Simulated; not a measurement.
# Cu2F4, a composed functional: a self-consistent calculation at fixed positions

Program: an electronic-structure code (development build), plane waves with its own PAW datasets. The cell matches entry 9009094 of the Crystallography Open Database, at 1.046 times its volume per atom.

## Input

Lengths are in Å, energies in eV and positions fractional. Keys for the starting density, mixing and convergence are left out.

```yaml
crystal:
  lattice:
    - [4.658522, 0.0, 0.0]
    - [0.0, 4.607775, 0.0]
    - [-0.391377, 0.0, 3.346757]
  atoms:
    - { symbol: Cu, position: [0.0, 0.0, 0.0], spin: -1.0 }
    - { symbol: Cu, position: [0.5, 0.5, 0.5], spin: 1.0 }
    - { symbol: F, position: [0.3, 0.3, 0.044] }
    - { symbol: F, position: [0.2, 0.8, 0.456] }
    - { symbol: F, position: [0.7, 0.7, 0.956] }
    - { symbol: F, position: [0.8, 0.2, 0.544] }
kpoints:
  mp_grid: { grid: [4, 4, 5], shift: [0, 0, 0] }
magnetization:
  spin_polarized: true
scf:
  occupations: { method: fermi_dirac }
hamiltonian:
  pseudopotentials: { kind: paw }
  xc: { preset: r2scan0, exx: 0.235 }
basis:
  ecutwfc: 500
```

## Result

- Free energy: -16496.3941 eV per cell, -2749.3990 eV per atom (its zero depends on the PAW datasets)
- Energy extrapolated to zero smearing: -16496.3941 eV per cell
- Valence electrons: 66
- k-points at the start of the run: 42
- Spin: collinear
- Total spin moment of the cell: about 0.0 μB

Electrons near each atom are the smooth valence density's integral over a sphere (radii in Å: Cu 1.40, F 0.96). The spheres may overlap, only waves up to 11 Å⁻¹ are summed, and the values aren't ionic charges. The spin moments are the program's own, from other spheres that don't overlap.

| Atom | Electrons | Spin moment, μB |
|---|---|---|
| Cu 1 | 18.58 | -0.85 |
| Cu 2 | 18.58 | 0.85 |
| F 3 | 6.77 | 0.00 |
| F 4 | 6.77 | 0.00 |
| F 5 | 6.77 | 0.00 |
| F 6 | 6.77 | 0.00 |

Long-wave Fourier components of the smooth valence density, as its integral over the cell times exp(-iG·r), in electrons:

| h k l | d, Å | Re | Im |
|---|---|---|---|
| 1 1 0 | 3.265 | 31.8 | 0.00 |
| 1 -1 0 | 3.265 | 31.8 | 0.00 |
| 1 0 -1 | 2.875 | 27.3 | 0.00 |
| 0 1 1 | 2.708 | 21.2 | 0.00 |
| 0 1 -1 | 2.708 | 21.2 | 0.00 |
| 1 0 1 | 2.574 | 15.6 | 0.00 |
| 1 1 -1 | 2.439 | -18.3 | 0.00 |
| 1 -1 -1 | 2.439 | 18.3 | 0.00 |
| 2 0 0 | 2.313 | 10.3 | 0.00 |
| 0 2 0 | 2.304 | 10.3 | 0.00 |
| 1 1 1 | 2.247 | -14.3 | 0.00 |
| 1 -1 1 | 2.247 | 14.3 | 0.00 |
| 2 1 0 | 2.067 | 9.38 | 0.00 |
| 2 -1 0 | 2.067 | -9.38 | 0.00 |

This state isn't known to be the ground state.
